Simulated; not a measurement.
# Nb6Ge12, PBE: a self-consistent calculation at fixed positions

Program: an electronic-structure code (development build), plane waves with its own PAW datasets. The cell is strained, with displaced atoms. It was generated, and needn't be a real material.

## Input

Lengths are in Å, energies in eV and positions fractional. Keys for the starting density, mixing and convergence are left out.

```yaml
crystal:
  lattice:
    - [2.406256, 4.245555, -6.737674]
    - [-2.469043, 4.286987, 0.003287]
    - [2.440614, 4.275756, 6.769408]
  atoms:
    - { symbol: Nb, position: [0.006203, 0.578354, 0.506992] }
    - { symbol: Nb, position: [0.529082, 0.518146, 0.970325] }
    - { symbol: Nb, position: [0.356459, 0.960178, 0.200057] }
    - { symbol: Nb, position: [0.844847, 0.021254, 0.649825] }
    - { symbol: Nb, position: [0.405504, 0.498495, 0.607694] }
    - { symbol: Nb, position: [0.93575, 0.500051, 0.082151] }
    - { symbol: Ge, position: [0.307237, 0.216549, 0.81632] }
    - { symbol: Ge, position: [0.856301, 0.173924, 0.356325] }
    - { symbol: Ge, position: [0.01357, 0.337846, 0.834683] }
    - { symbol: Ge, position: [0.509949, 0.294709, 0.343358] }
    - { symbol: Ge, position: [0.2418, 0.157104, 0.41636] }
    - { symbol: Ge, position: [0.729213, 0.197032, 0.898026] }
    - { symbol: Ge, position: [0.170479, 0.783329, 0.69267] }
    - { symbol: Ge, position: [0.659992, 0.823767, 0.168512] }
    - { symbol: Ge, position: [0.171804, 0.650269, 0.021886] }
    - { symbol: Ge, position: [0.692508, 0.642714, 0.478271] }
    - { symbol: Ge, position: [0.08493, 0.877546, 0.240207] }
    - { symbol: Ge, position: [0.591296, 0.824129, 0.769802] }
kpoints:
  mp_grid: { grid: [3, 4, 3], shift: [0.0, 0.5, 0.0] }
magnetization:
  spin_polarized: false
scf:
  occupations: { method: fermi_dirac }
  lower_state_search: "off"
hamiltonian:
  pseudopotentials: { kind: paw }
  xc: pbe
basis:
  ecutwfc: 420
```

## Result

- Free energy: -78852.2713 eV per cell, -4380.6817 eV per atom (its zero depends on the PAW datasets)
- Energy extrapolated to zero smearing: -78852.1524 eV per cell
- Valence electrons: 246
- k-points at the start of the run: 18
- Spin: not polarised

Electrons near each atom are the smooth valence density's integral over a sphere (radii in Å: Nb 1.40, Ge 1.40). The spheres may overlap, only waves up to 11 Å⁻¹ are summed, and the values aren't ionic charges.

| Atom | Electrons |
|---|---|
| Nb 1 | 11.82 |
| Nb 2 | 11.80 |
| Nb 3 | 11.60 |
| Nb 4 | 11.62 |
| Nb 5 | 11.60 |
| Nb 6 | 11.56 |
| Ge 7 | 13.45 |
| Ge 8 | 13.41 |
| Ge 9 | 13.24 |
| Ge 10 | 13.09 |
| Ge 11 | 13.19 |
| Ge 12 | 13.39 |
| Ge 13 | 13.65 |
| Ge 14 | 13.25 |
| Ge 15 | 13.25 |
| Ge 16 | 13.38 |
| Ge 17 | 13.35 |
| Ge 18 | 13.45 |

Long-wave Fourier components of the smooth valence density, as the integral over the cell of the density times exp(-iG·r), in electrons:

| h k l | d, Å | Re | Im |
|---|---|---|---|
| 0 0 1 | 7.187 | -2.41 | 3.04 |
| 1 0 0 | 7.144 | 4.03 | -1.41 |
| 1 0 -1 | 6.753 | -5.46 | -0.16 |
| 0 1 1 | 4.647 | -2.54 | -9.95 |
| 1 1 0 | 4.643 | 0.49 | 1.01 |
| 1 1 1 | 4.274 | -8.43 | -1.57 |
| 0 1 0 | 4.266 | -2.15 | 1.87 |
| 1 0 1 | 4.226 | 1.88 | -2.04 |
| 1 0 -2 | 3.985 | 13.2 | 18.3 |
| 2 0 -1 | 3.963 | 3.25 | -9.81 |
| 0 1 2 | 3.619 | 12.0 | 2.76 |
| 1 1 -1 | 3.610 | 4.04 | -1.04 |
| 2 1 0 | 3.604 | 16.8 | 4.65 |
| 1 -1 -1 | 3.603 | 0.36 | 12.6 |

This state isn't known to be the ground state.
